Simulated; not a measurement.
# Mn2P2Rb2, PBE: a self-consistent calculation at fixed positions

Program: an electronic-structure code (development build), plane waves with its own PAW datasets. The cell matches entry 1521903 of the Crystallography Open Database, at 1.011 times its volume per atom.

## Input

Lengths are in Å, energies in eV and positions fractional. Keys for the starting density, mixing and convergence are left out.

```yaml
crystal:
  lattice:
    - [4.281261, 0.0, 0.0]
    - [0.0, 4.281261, 0.0]
    - [0.0, 0.0, 7.983459]
  atoms:
    - { symbol: Mn, position: [0.0, 0.0, 0.0] }
    - { symbol: Mn, position: [0.5, 0.5, 0.0] }
    - { symbol: P, position: [0.0, 0.5, 0.1764] }
    - { symbol: P, position: [0.5, 0.0, 0.8236] }
    - { symbol: Rb, position: [0.0, 0.5, 0.6414] }
    - { symbol: Rb, position: [0.5, 0.0, 0.3586] }
kpoints:
  mp_grid: { grid: [4, 4, 3], shift: [0.5, 0.5, 0.0] }
magnetization:
  spin_polarized: false
scf:
  occupations: { method: fermi_dirac }
  lower_state_search: "off"
hamiltonian:
  pseudopotentials: { kind: paw }
  xc: pbe
basis:
  ecutwfc: 420
```

## Result

- Free energy: -15843.2904 eV per cell, -2640.5484 eV per atom (its zero depends on the PAW datasets)
- Energy extrapolated to zero smearing: -15843.1354 eV per cell
- Valence electrons: 58
- k-points at the start of the run: 6
- Spin: not polarised

Electrons near each atom are the smooth valence density's integral over a sphere (radii in Å: Mn 1.40, P 1.39, Rb 1.40). The spheres may overlap, only waves up to 11 Å⁻¹ are summed, and the values aren't ionic charges.

| Atom | Electrons |
|---|---|
| Mn 1 | 14.22 |
| Mn 2 | 14.22 |
| P 3 | 4.43 |
| P 4 | 4.43 |
| Rb 5 | 7.50 |
| Rb 6 | 7.50 |

Long-wave Fourier components of the smooth valence density, as its integral over the cell times exp(-iG·r), in electrons:

| h k l | d, Å | Re | Im |
|---|---|---|---|
| 0 0 1 | 7.984 | 22.5 | 0.00 |
| 0 0 2 | 3.992 | 18.0 | 0.00 |
| 0 1 1 | 3.773 | 0.00 | -3.40 |
| 0 1 -1 | 3.773 | 0.00 | 3.40 |
| 1 0 1 | 3.773 | 0.00 | 3.40 |
| 1 0 -1 | 3.773 | 0.00 | -3.40 |
| 1 1 0 | 3.027 | 8.72 | 0.00 |
| 1 -1 0 | 3.027 | 8.72 | 0.00 |
| 0 1 2 | 2.920 | 0.00 | 10.4 |
| 0 1 -2 | 2.920 | 0.00 | -10.4 |
| 1 0 2 | 2.920 | 0.00 | -10.4 |
| 1 0 -2 | 2.920 | 0.00 | 10.4 |
| 1 1 1 | 2.831 | 23.6 | 0.00 |
| 1 1 -1 | 2.831 | 23.6 | 0.00 |

This state isn't known to be the ground state.
